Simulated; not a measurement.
# Pb2Se2O6Hg2I2Br2, LDA: a self-consistent calculation at fixed positions

Program: an electronic-structure code (development build), plane waves with its own PAW datasets. The cell is a stack of two films. It was generated, and needn't be a real material.

## Input

Lengths are in Å, energies in eV and positions fractional. Keys for the starting density, mixing and convergence are left out.

```yaml
crystal:
  lattice:
    - [4.517704, 0.030059, -0.002498]
    - [-0.87267, 8.22509, -0.015745]
    - [-0.005251, -0.018641, 9.478176]
  atoms:
    - { symbol: Pb, position: [0.608054, 0.902446, 0.02082] }
    - { symbol: Pb, position: [0.202835, 0.928402, 0.408224] }
    - { symbol: Se, position: [0.004746, 0.640244, 0.176077] }
    - { symbol: Se, position: [0.804633, 0.225219, 0.239795] }
    - { symbol: O, position: [0.641849, 0.597946, 0.166111] }
    - { symbol: O, position: [0.220381, 0.239463, 0.264252] }
    - { symbol: O, position: [0.037066, 0.6329, 0.361485] }
    - { symbol: O, position: [0.675968, 0.037916, 0.252053] }
    - { symbol: O, position: [0.747181, 0.219019, 0.07525] }
    - { symbol: O, position: [0.08399, 0.825434, 0.141463] }
    - { symbol: Hg, position: [0.267285, 0.622544, 0.588708] }
    - { symbol: Hg, position: [0.710163, 0.217926, 0.849892] }
    - { symbol: I, position: [0.705874, 0.424428, 0.587182] }
    - { symbol: I, position: [0.253714, 0.408676, 0.824812] }
    - { symbol: Br, position: [0.204806, 0.088728, 0.589997] }
    - { symbol: Br, position: [0.761251, 0.755744, 0.84931] }
kpoints:
  mp_grid: { grid: [4, 3, 2], shift: [0.5, 0.5, 0.5] }
magnetization:
  spin_polarized: false
scf:
  occupations: { method: gaussian, width: 0.1937 }
  lower_state_search: "off"
hamiltonian:
  pseudopotentials: { kind: paw }
  xc: lda
basis:
  ecutwfc: 420
```

## Result

- Free energy: -84430.8829 eV per cell, -5276.9302 eV per atom (its zero depends on the PAW datasets)
- Energy extrapolated to zero smearing: -84430.7937 eV per cell
- Valence electrons: 184
- k-points at the start of the run: 12
- Spin: not polarised

Electrons near each atom are the smooth valence density's integral over a sphere (radii in Å: Pb 1.40, Se 1.40, O 0.95, Hg 1.40, I 1.40, Br 1.40). The spheres may overlap, only waves up to 11 Å⁻¹ are summed, and the values aren't ionic charges.

| Atom | Electrons |
|---|---|
| Pb 1 | 12.20 |
| Pb 2 | 12.20 |
| Se 3 | 17.36 |
| Se 4 | 17.17 |
| O 5 | 5.70 |
| O 6 | 5.48 |
| O 7 | 5.63 |
| O 8 | 5.83 |
| O 9 | 5.90 |
| O 10 | 5.88 |
| Hg 11 | 18.59 |
| Hg 12 | 18.64 |
| I 13 | 15.13 |
| I 14 | 15.15 |
| Br 15 | 6.41 |
| Br 16 | 6.40 |

Long-wave Fourier components of the smooth valence density, as its integral over the cell times exp(-iG·r), in electrons:

| h k l | d, Å | Re | Im |
|---|---|---|---|
| 0 0 1 | 9.478 | 4.22 | -9.53 |
| 0 1 0 | 8.231 | -15.7 | -8.64 |
| 0 1 -1 | 6.227 | -1.14 | 12.9 |
| 0 1 1 | 6.202 | 28.7 | -29.9 |
| 0 0 2 | 4.739 | -18.2 | -13.4 |
| 1 0 0 | 4.496 | 9.19 | 12.6 |
| 1 -1 0 | 4.121 | -38.5 | -1.42 |
| 0 2 0 | 4.115 | -15.6 | -13.5 |
| 0 1 -2 | 4.114 | -13.7 | 1.84 |
| 0 1 2 | 4.100 | 29.9 | 42.3 |
| 1 0 -1 | 4.064 | -14.1 | 55.7 |
| 1 0 1 | 4.059 | 4.09 | 8.01 |
| 1 1 0 | 3.791 | 23.8 | 21.7 |
| 0 2 -1 | 3.780 | -5.09 | -1.11 |

This state isn't known to be the ground state.
